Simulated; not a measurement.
# Ti2O4, r2SCAN +U: a self-consistent calculation at fixed positions

Program: an electronic-structure code (development build), plane waves with its own PAW datasets. The cell is strained, with displaced atoms. It was generated, and needn't be a real material.

## Input

Lengths are in Å, energies in eV and positions fractional. Keys for the starting density, mixing and convergence are left out.

```yaml
crystal:
  lattice:
    - [-1.91360821, 1.89179591, 4.85086996]
    - [1.77315893, -1.87240198, 4.78733607]
    - [1.89667098, 1.85546475, -4.84316133]
  atoms:
    - { symbol: Ti, position: [0.00426107, 0.02416634, 0.01348299], spin: 1.0 }
    - { symbol: Ti, position: [0.76101623, 0.24450316, 0.53239523], spin: 1.0 }
    - { symbol: O, position: [0.16940942, 0.18924447, 0.01284105] }
    - { symbol: O, position: [0.96883865, 0.4510474, 0.5683981] }
    - { symbol: O, position: [0.56074615, 0.06961534, 0.49926191] }
    - { symbol: O, position: [0.83249899, 0.7900299, 0.95902276] }
kpoints:
  mp_grid: { grid: [5, 5, 7], shift: [0.5, 0.5, 0.0] }
magnetization:
  spin_polarized: true
scf:
  occupations: { method: fermi_dirac, width: 0.0387 }
hamiltonian:
  pseudopotentials: { kind: paw }
  xc: r2scan
  hubbard:
    projectors: all-electron-ortho-atomic
    sites: [{ species: Ti, l: d, u: 4.3, j: 0.93 }]
basis:
  ecutwfc: 500
```

## Result

- Free energy: -7280.4393 eV per cell, -1213.4065 eV per atom (its zero depends on the PAW datasets)
- Energy extrapolated to zero smearing: -7280.4393 eV per cell
- Valence electrons: 48
- k-points at the start of the run: 88
- Spin: collinear, with every site's spin moment under 0.01 μB

Electrons near each atom are the smooth valence density's integral over a sphere (radii in Å: Ti 1.40, O 0.95). The spheres may overlap, only waves up to 11 Å⁻¹ are summed, and the values aren't ionic charges.

| Atom | Electrons |
|---|---|
| Ti 1 | 13.51 |
| Ti 2 | 12.90 |
| O 3 | 6.11 |
| O 4 | 5.90 |
| O 5 | 6.04 |
| O 6 | 5.97 |

Long-wave Fourier components of the smooth valence density, as its integral over the cell times exp(-iG·r), in electrons:

| h k l | d, Å | Re | Im |
|---|---|---|---|
| 1 1 -1 | 4.817 | 1.19 | -1.81 |
| 1 0 0 | 3.497 | 13.6 | 10.4 |
| 0 1 -1 | 3.488 | 9.82 | 12.5 |
| 1 0 -1 | 3.463 | 15.6 | -12.7 |
| 0 1 0 | 3.395 | 10.7 | -12.3 |
| 1 -1 0 | 2.633 | -0.14 | 1.18 |
| 0 0 1 | 2.610 | 0.34 | 3.18 |
| 2 1 -2 | 2.453 | -2.33 | -1.25 |
| 2 1 -1 | 2.443 | -0.99 | 0.76 |
| 1 2 -2 | 2.434 | -1.07 | 1.59 |
| 2 2 -2 | 2.409 | 6.69 | 0.86 |
| 1 2 -1 | 2.382 | -3.04 | -3.30 |
| 2 0 -1 | 2.334 | 3.50 | 0.70 |
| 1 1 -2 | 2.312 | 4.78 | 1.48 |

This state isn't known to be the ground state.
